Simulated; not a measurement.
# S8Os4, PBE: a self-consistent calculation at fixed positions

Program: an electronic-structure code (development build), plane waves with its own PAW datasets. The cell is a known structure type with other elements put in, then strained and with its atoms displaced. It was generated, and needn't be a real material.

## Input

Lengths are in Å, energies in eV and positions fractional. Keys for the starting density, mixing and convergence are left out.

```yaml
crystal:
  lattice:
    - [5.638816, 0.037222, 0.044152]
    - [0.037222, 5.5112, -0.041294]
    - [0.044152, -0.041294, 5.796353]
  atoms:
    - { symbol: S, position: [0.408133, 0.342646, 0.356704] }
    - { symbol: S, position: [0.1464, 0.667228, 0.878011] }
    - { symbol: S, position: [0.911613, 0.09217, 0.629019] }
    - { symbol: S, position: [0.590099, 0.815835, 0.116278] }
    - { symbol: S, position: [0.635836, 0.571755, 0.641738] }
    - { symbol: S, position: [0.870967, 0.344584, 0.115545] }
    - { symbol: S, position: [0.12601, 0.859876, 0.338584] }
    - { symbol: S, position: [0.441294, 0.157884, 0.859692] }
    - { symbol: Os, position: [0.030888, 0.01763, 0.005621] }
    - { symbol: Os, position: [0.528035, 0.995045, 0.513816] }
    - { symbol: Os, position: [0.4825, 0.474605, 0.994795] }
    - { symbol: Os, position: [0.999688, 0.538005, 0.45184] }
kpoints:
  mp_grid: { grid: [3, 3, 3], shift: [0.0, 0.0, 0.5] }
magnetization:
  spin_polarized: false
scf:
  occupations: { method: fermi_dirac }
  lower_state_search: "off"
hamiltonian:
  pseudopotentials: { kind: paw }
  xc: pbe
basis:
  ecutwfc: 420
```

## Result

- Free energy: -52750.3867 eV per cell, -4395.8656 eV per atom (its zero depends on the PAW datasets)
- Energy extrapolated to zero smearing: -52750.3227 eV per cell
- Valence electrons: 112
- k-points at the start of the run: 14
- Spin: not polarised

Electrons near each atom are the smooth valence density's integral over a sphere (radii in Å: S 1.32, Os 1.40). The spheres may overlap, only waves up to 11 Å⁻¹ are summed, and the values aren't ionic charges.

| Atom | Electrons |
|---|---|
| S 1 | 5.68 |
| S 2 | 5.75 |
| S 3 | 5.55 |
| S 4 | 5.68 |
| S 5 | 5.62 |
| S 6 | 5.87 |
| S 7 | 6.08 |
| S 8 | 6.32 |
| Os 9 | 15.56 |
| Os 10 | 15.14 |
| Os 11 | 16.13 |
| Os 12 | 15.22 |

Long-wave Fourier components of the smooth valence density, as the integral over the cell of the density times exp(-iG·r), in electrons:

| h k l | d, Å | Re | Im |
|---|---|---|---|
| 0 0 1 | 5.795 | 2.49 | -2.89 |
| 1 0 0 | 5.638 | -1.85 | -1.08 |
| 0 1 0 | 5.510 | 0.12 | -0.26 |
| 1 0 1 | 4.073 | -2.27 | -10.8 |
| 0 1 -1 | 4.023 | -2.66 | -8.13 |
| 1 0 -1 | 4.010 | 0.46 | -0.16 |
| 1 1 0 | 3.968 | 3.95 | 4.22 |
| 0 1 1 | 3.964 | 0.17 | -1.17 |
| 1 -1 0 | 3.914 | 0.90 | -4.85 |
| 1 -1 1 | 3.276 | 29.5 | 2.75 |
| 1 1 1 | 3.274 | 30.6 | -2.02 |
| 1 1 -1 | 3.273 | 32.7 | -6.89 |
| 1 -1 -1 | 3.212 | 30.2 | -1.74 |
| 0 0 2 | 2.898 | 31.3 | 3.15 |

This state isn't known to be the ground state.
